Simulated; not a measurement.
# TlIn3Ga2S8, a composed functional: a self-consistent calculation at fixed positions

Program: an electronic-structure code (development build), plane waves with its own PAW datasets. The cell is a known structure type with other elements put in, at an estimated volume. It was generated, and needn't be a real material.

## Input

Lengths are in Å, energies in eV and positions fractional. Keys for the starting density, mixing and convergence are left out.

```yaml
crystal:
  lattice:
    - [3.817776, 6.612582, 0.0]
    - [-3.817776, 6.612582, 0.0]
    - [0.0, 0.0, 6.148931]
  atoms:
    - { symbol: Tl, position: [0.0, 0.0, 0.5] }
    - { symbol: In, position: [0.5, 0.5, 0.0] }
    - { symbol: In, position: [0.0, 0.5, 0.0] }
    - { symbol: In, position: [0.5, 0.0, 0.0] }
    - { symbol: Ga, position: [0.66667, 0.66666, 0.5976] }
    - { symbol: Ga, position: [0.33333, 0.33334, 0.4024] }
    - { symbol: S, position: [0.66667, 0.66666, 0.2346] }
    - { symbol: S, position: [0.33333, 0.33334, 0.7654] }
    - { symbol: S, position: [0.82064, 0.35872, 0.7614] }
    - { symbol: S, position: [0.82064, 0.82064, 0.7614] }
    - { symbol: S, position: [0.35872, 0.82064, 0.7614] }
    - { symbol: S, position: [0.17936, 0.64128, 0.2386] }
    - { symbol: S, position: [0.64128, 0.17936, 0.2386] }
    - { symbol: S, position: [0.17936, 0.17936, 0.2386] }
kpoints:
  mp_grid: { grid: [3, 3, 3], shift: [0.0, 0.0, 0.5] }
magnetization:
  spin_polarized: false
scf:
  occupations: { method: fermi_dirac, width: 0.0811 }
  lower_state_search: "off"
hamiltonian:
  pseudopotentials: { kind: paw }
  xc: { exchange: { slater: 0.76, rpw86: 0.24 }, correlation: lyp }
basis:
  ecutwfc: 420
```

## Result

- Free energy: -41893.8330 eV per cell, -2992.4166 eV per atom (its zero depends on the PAW datasets)
- Energy extrapolated to zero smearing: -41893.8311 eV per cell
- Valence electrons: 126
- k-points at the start of the run: 7
- Spin: not polarised

Electrons near each atom are the smooth valence density's integral over a sphere (radii in Å: Tl 1.40, In 1.40, Ga 1.40, S 1.32). The spheres may overlap, only waves up to 11 Å⁻¹ are summed, and the values aren't ionic charges.

| Atom | Electrons |
|---|---|
| Tl 1 | 11.33 |
| In 2 | 11.52 |
| In 3 | 11.52 |
| In 4 | 11.52 |
| Ga 5 | 12.47 |
| Ga 6 | 12.47 |
| S 7 | 5.39 |
| S 8 | 5.39 |
| S 9 | 5.36 |
| S 10 | 5.36 |
| S 11 | 5.36 |
| S 12 | 5.36 |
| S 13 | 5.36 |
| S 14 | 5.36 |

Long-wave Fourier components of the smooth valence density, as its integral over the cell times exp(-iG·r), in electrons:

| h k l | d, Å | Re | Im |
|---|---|---|---|
| 0 1 0 | 6.613 | -14.6 | 0.00 |
| 1 0 0 | 6.613 | -14.6 | 0.00 |
| 1 1 0 | 6.613 | -14.6 | 0.00 |
| 0 0 1 | 6.149 | 6.35 | 0.00 |
| 0 1 1 | 4.503 | -23.0 | 0.00 |
| 0 1 -1 | 4.503 | 1.22 | 0.00 |
| 1 0 1 | 4.503 | -23.0 | 0.00 |
| 1 0 -1 | 4.503 | 1.22 | 0.00 |
| 1 1 1 | 4.503 | 1.22 | 0.00 |
| 1 1 -1 | 4.503 | -23.0 | 0.00 |
| 1 2 0 | 3.818 | 20.2 | 0.00 |
| 2 1 0 | 3.818 | 20.2 | 0.00 |
| 1 -1 0 | 3.818 | 20.2 | 0.00 |
| 0 2 0 | 3.306 | 10.4 | 0.00 |

This state isn't known to be the ground state.
